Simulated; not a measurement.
# In11Cd4, a composed functional: a self-consistent calculation at fixed positions

Program: an electronic-structure code (development build), plane waves with its own PAW datasets. The cell is a crystal's, with a point defect. It was generated, and needn't be a real material.

## Input

Lengths are in Å, energies in eV and positions fractional. Keys for the starting density, mixing and convergence are left out.

```yaml
crystal:
  lattice:
    - [6.075946, 0.039555, 0.055632]
    - [-2.688225, 10.787236, -0.011236]
    - [-1.041854, -0.235934, 6.205194]
  atoms:
    - { symbol: In, position: [0.705952, 0.392849, 0.153927] }
    - { symbol: In, position: [0.292503, 0.65759, 0.823447] }
    - { symbol: In, position: [0.078254, 0.043293, 0.000863] }
    - { symbol: In, position: [0.909621, 0.127705, 0.50674] }
    - { symbol: In, position: [0.114939, 0.905029, 0.527611] }
    - { symbol: Cd, position: [0.859955, 0.419235, 0.73094] }
    - { symbol: Cd, position: [0.172778, 0.604008, 0.286786] }
    - { symbol: In, position: [0.179023, 0.316282, 0.995114] }
    - { symbol: In, position: [0.851829, 0.707876, 0.938325] }
    - { symbol: In, position: [0.595803, 0.1476, 0.757606] }
    - { symbol: In, position: [0.5269, 0.889411, 0.166318] }
    - { symbol: Cd, position: [0.393017, 0.124019, 0.285287] }
    - { symbol: In, position: [0.62383, 0.89234, 0.633524] }
    - { symbol: In, position: [0.337885, 0.360348, 0.516705] }
    - { symbol: Cd, position: [0.712067, 0.618513, 0.430009] }
kpoints:
  mp_grid: { grid: [3, 2, 3], shift: [0.5, 0.0, 0.5] }
magnetization:
  spin_polarized: false
scf:
  occupations: { method: fermi_dirac }
  lower_state_search: "off"
hamiltonian:
  pseudopotentials: { kind: paw }
  xc:
    exchange: { pbe: { weight: 1.0, kappa: 1.286, mu: 0.2344 } }
    correlation: lyp
basis:
  ecutwfc: 420
```

## Result

- Free energy: -94827.8711 eV per cell, -6321.8581 eV per atom (its zero depends on the PAW datasets)
- Energy extrapolated to zero smearing: -94827.7611 eV per cell
- Valence electrons: 223
- k-points at the start of the run: 10
- Spin: not polarised

Electrons near each atom are the smooth valence density's integral over a sphere (radii in Å: In 1.40, Cd 1.40). The spheres may overlap, only waves up to 11 Å⁻¹ are summed, and the values aren't ionic charges.

| Atom | Electrons |
|---|---|
| In 1 | 11.40 |
| In 2 | 11.39 |
| In 3 | 11.56 |
| In 4 | 11.50 |
| In 5 | 11.41 |
| Cd 6 | 18.76 |
| Cd 7 | 18.69 |
| In 8 | 11.46 |
| In 9 | 11.39 |
| In 10 | 11.49 |
| In 11 | 11.39 |
| Cd 12 | 18.93 |
| In 13 | 11.51 |
| In 14 | 11.39 |
| Cd 15 | 18.68 |

Long-wave Fourier components of the smooth valence density, as its integral over the cell times exp(-iG·r), in electrons:

| h k l | d, Å | Re | Im |
|---|---|---|---|
| 0 1 0 | 10.798 | -7.98 | -3.87 |
| 0 0 1 | 6.215 | -17.1 | -6.12 |
| 1 0 0 | 5.829 | 0.62 | 2.93 |
| 1 -1 0 | 5.731 | -9.83 | -13.6 |
| 0 1 -1 | 5.471 | -4.94 | -2.56 |
| 0 2 0 | 5.399 | 9.05 | -18.8 |
| 0 1 1 | 5.305 | 3.75 | -5.08 |
| 1 1 0 | 4.684 | -21.9 | -7.10 |
| 1 0 -1 | 4.639 | 32.3 | -25.3 |
| 1 -1 -1 | 4.539 | 8.16 | 10.7 |
| 1 -2 0 | 4.535 | 21.8 | 5.87 |
| 0 2 -1 | 4.150 | 14.2 | 15.5 |
| 1 1 -1 | 4.031 | -8.57 | -15.6 |
| 0 2 1 | 4.006 | -36.8 | 1.44 |

This state isn't known to be the ground state.
